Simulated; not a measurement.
# Ag4Te8Ga4Li, a composed functional: a self-consistent calculation at fixed positions

Program: an electronic-structure code (development build), plane waves with its own PAW datasets. The cell is a crystal's, with a point defect. It was generated, and needn't be a real material.

## Input

Lengths are in Å, energies in eV and positions fractional. Keys for the starting density, mixing and convergence are left out.

```yaml
crystal:
  lattice:
    - [-3.082998, 3.074999, 5.974714]
    - [6.15203, 0.048187, -0.032732]
    - [3.179372, 9.323192, -5.975673]
  atoms:
    - { symbol: Ag, position: [0.968321, 0.995, 0.984272] }
    - { symbol: Ag, position: [0.521363, 0.980781, 0.509678] }
    - { symbol: Ag, position: [0.145553, 0.240844, 0.610227] }
    - { symbol: Ag, position: [0.585388, 0.20505, 0.119367] }
    - { symbol: Te, position: [0.321053, 0.42231, 0.062677] }
    - { symbol: Te, position: [0.798555, 0.317335, 0.592814] }
    - { symbol: Te, position: [0.174404, 0.139949, 0.45492] }
    - { symbol: Te, position: [0.648806, 0.123238, 0.905405] }
    - { symbol: Te, position: [0.071054, 0.875061, 0.81892] }
    - { symbol: Te, position: [0.590207, 0.874532, 0.336552] }
    - { symbol: Te, position: [0.514499, 0.65753, 0.701295] }
    - { symbol: Te, position: [0.906282, 0.618907, 0.205367] }
    - { symbol: Ga, position: [0.261562, 0.478865, 0.262097] }
    - { symbol: Ga, position: [0.735447, 0.532494, 0.735766] }
    - { symbol: Ga, position: [0.371654, 0.732593, 0.885871] }
    - { symbol: Ga, position: [0.863441, 0.741999, 0.379034] }
    - { symbol: Li, position: [0.007822, 0.376571, 0.832113] }
kpoints:
  mp_grid: { grid: [3, 4, 2], shift: [0.5, 0.0, 0.0] }
magnetization:
  spin_polarized: false
scf:
  occupations: { method: fermi_dirac, width: 0.0755 }
  lower_state_search: "off"
hamiltonian:
  pseudopotentials: { kind: paw }
  xc: { exchange: pbe, correlation: lda }
basis:
  ecutwfc: 420
```

## Result

- Free energy: -102362.8738 eV per cell, -6021.3455 eV per atom (its zero depends on the PAW datasets)
- Energy extrapolated to zero smearing: -102362.8329 eV per cell
- Valence electrons: 259
- k-points at the start of the run: 14
- Spin: not polarised

Electrons near each atom are the smooth valence density's integral over a sphere (radii in Å: Ag 1.40, Te 1.40, Ga 1.40, Li 1.40). The spheres may overlap, only waves up to 11 Å⁻¹ are summed, and the values aren't ionic charges.

| Atom | Electrons |
|---|---|
| Ag 1 | 18.17 |
| Ag 2 | 18.42 |
| Ag 3 | 18.55 |
| Ag 4 | 18.09 |
| Te 5 | 14.36 |
| Te 6 | 14.31 |
| Te 7 | 14.65 |
| Te 8 | 14.37 |
| Te 9 | 14.32 |
| Te 10 | 14.37 |
| Te 11 | 14.72 |
| Te 12 | 14.22 |
| Ga 13 | 11.98 |
| Ga 14 | 12.86 |
| Ga 15 | 12.39 |
| Ga 16 | 12.16 |
| Li 17 | 2.88 |

Long-wave Fourier components of the smooth valence density, as its integral over the cell times exp(-iG·r), in electrons:

| h k l | d, Å | Re | Im |
|---|---|---|---|
| 0 0 1 | 10.998 | -3.60 | 11.6 |
| 1 0 0 | 6.689 | -9.60 | 11.4 |
| 1 0 -1 | 5.958 | 2.41 | -5.05 |
| 0 0 2 | 5.499 | 9.36 | -2.26 |
| 1 0 1 | 5.499 | 0.23 | 2.76 |
| 1 -1 -1 | 5.490 | 0.65 | -11.0 |
| 0 1 0 | 5.443 | 15.2 | -7.15 |
| 0 1 1 | 5.389 | -2.84 | 9.35 |
| 1 -1 0 | 5.348 | 10.8 | 11.3 |
| 1 -1 -2 | 4.567 | 6.11 | 14.1 |
| 0 1 -1 | 4.489 | -5.94 | -1.83 |
| 1 0 -2 | 4.449 | -1.61 | -20.3 |
| 0 1 2 | 4.401 | 1.64 | -3.59 |
| 1 -1 1 | 4.332 | -4.85 | -6.66 |

This state isn't known to be the ground state.
